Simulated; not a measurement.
# GaZr, PBE: a self-consistent calculation at fixed positions

Program: an electronic-structure code (development build), plane waves with its own PAW datasets. The cell is a known structure type with other elements put in, at an estimated volume. It was generated, and needn't be a real material.

## Input

Lengths are in Å, energies in eV and positions fractional. Keys for the starting density, mixing and convergence are left out.

```yaml
crystal:
  lattice:
    - [3.459078, 0.0, 0.0]
    - [0.0, 3.459078, 0.0]
    - [0.0, 0.0, 3.459078]
  atoms:
    - { symbol: Ga, position: [0.0, 0.0, 0.0] }
    - { symbol: Zr, position: [0.5, 0.5, 0.5] }
kpoints:
  mp_grid: { grid: [5, 5, 5], shift: [0.0, 0.0, 0.0] }
magnetization:
  spin_polarized: false
scf:
  occupations: { method: tetrahedron }
  lower_state_search: "off"
hamiltonian:
  pseudopotentials: { kind: paw }
  xc: pbe
basis:
  ecutwfc: 420
```

## Result

- Free energy: -7967.5968 eV per cell, -3983.7984 eV per atom (its zero depends on the PAW datasets)
- Valence electrons: 25
- k-points at the start of the run: 10
- Spin: not polarised

Electrons near each atom are the smooth valence density's integral over a sphere (radii in Å: Ga 1.40, Zr 1.40). The spheres may overlap, only waves up to 11 Å⁻¹ are summed, and the values aren't ionic charges.

| Atom | Electrons |
|---|---|
| Ga 1 | 12.05 |
| Zr 2 | 9.90 |

Long-wave Fourier components of the smooth valence density, as the integral over the cell of the density times exp(-iG·r), in electrons:

| h k l | d, Å | Re | Im |
|---|---|---|---|
| 0 0 1 | 3.459 | 2.94 | 0.00 |
| 0 1 0 | 3.459 | 2.94 | 0.00 |
| 1 0 0 | 3.459 | 2.94 | 0.00 |
| 0 1 1 | 2.446 | 12.4 | 0.00 |
| 0 1 -1 | 2.446 | 12.4 | 0.00 |
| 1 0 1 | 2.446 | 12.4 | 0.00 |
| 1 0 -1 | 2.446 | 12.4 | 0.00 |
| 1 1 0 | 2.446 | 12.4 | 0.00 |
| 1 -1 0 | 2.446 | 12.4 | 0.00 |
| 1 1 1 | 1.997 | 3.71 | 0.00 |
| 1 1 -1 | 1.997 | 3.71 | 0.00 |
| 1 -1 1 | 1.997 | 3.71 | 0.00 |
| 1 -1 -1 | 1.997 | 3.71 | 0.00 |
| 0 0 2 | 1.730 | 8.52 | 0.00 |

This state isn't known to be the ground state.
